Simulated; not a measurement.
# Th2Mg4, a composed functional: a self-consistent calculation at fixed positions

Program: an electronic-structure code (development build), plane waves with its own PAW datasets. The cell is a known structure type with other elements put in, then strained and with its atoms displaced. It was generated, and needn't be a real material.

## Input

Lengths are in Å, energies in eV and positions fractional. Keys for the starting density, mixing and convergence are left out.

```yaml
crystal:
  lattice:
    - [0.012533, 4.286583, 4.306953]
    - [4.295425, 0.04668, 4.272806]
    - [4.32157, 4.278582, 0.020535]
  atoms:
    - { symbol: Th, position: [0.006929, 0.982445, 0.0168] }
    - { symbol: Th, position: [0.229109, 0.301664, 0.199565] }
    - { symbol: Mg, position: [0.655442, 0.617941, 0.57154] }
    - { symbol: Mg, position: [0.120333, 0.618409, 0.673463] }
    - { symbol: Mg, position: [0.610644, 0.664854, 0.093378] }
    - { symbol: Mg, position: [0.654555, 0.119551, 0.618129] }
kpoints:
  mp_grid: { grid: [4, 4, 4], shift: [0.0, 0.0, 0.5] }
magnetization:
  spin_polarized: false
scf:
  occupations: { method: fermi_dirac }
  lower_state_search: "off"
hamiltonian:
  pseudopotentials: { kind: paw }
  xc: { exchange: r2scan, correlation: pbesol }
basis:
  ecutwfc: 500
```

## Result

- Free energy: -34233.0204 eV per cell, -5705.5034 eV per atom (its zero depends on the PAW datasets)
- Energy extrapolated to zero smearing: -34232.9475 eV per cell
- Valence electrons: 64
- k-points at the start of the run: 32
- Spin: not polarised

Electrons near each atom are the smooth valence density's integral over a sphere (radii in Å: Th 1.40, Mg 1.40). The spheres may overlap, only waves up to 11 Å⁻¹ are summed, and the values aren't ionic charges.

| Atom | Electrons |
|---|---|
| Th 1 | 8.49 |
| Th 2 | 8.51 |
| Mg 3 | 8.99 |
| Mg 4 | 9.04 |
| Mg 5 | 9.01 |
| Mg 6 | 8.98 |

Long-wave Fourier components of the smooth valence density, as its integral over the cell times exp(-iG·r), in electrons:

| h k l | d, Å | Re | Im |
|---|---|---|---|
| 1 1 1 | 4.973 | -8.39 | -1.80 |
| 1 0 0 | 4.954 | -1.36 | 5.93 |
| 0 0 1 | 4.941 | -0.89 | 4.35 |
| 0 1 0 | 4.901 | -5.69 | 6.84 |
| 0 1 1 | 4.302 | 0.71 | 0.93 |
| 1 1 0 | 4.279 | -1.77 | 1.82 |
| 1 0 1 | 4.259 | 0.51 | -4.38 |
| 1 1 2 | 3.040 | 7.21 | -8.34 |
| 1 0 -1 | 3.039 | 6.71 | -7.28 |
| 2 1 1 | 3.038 | 7.14 | 1.00 |
| 1 2 1 | 3.029 | 7.25 | -4.44 |
| 1 -1 0 | 3.013 | 6.47 | 3.42 |
| 0 1 -1 | 2.999 | 6.41 | 2.12 |
| 1 2 2 | 2.598 | 16.6 | -7.37 |

This state isn't known to be the ground state.
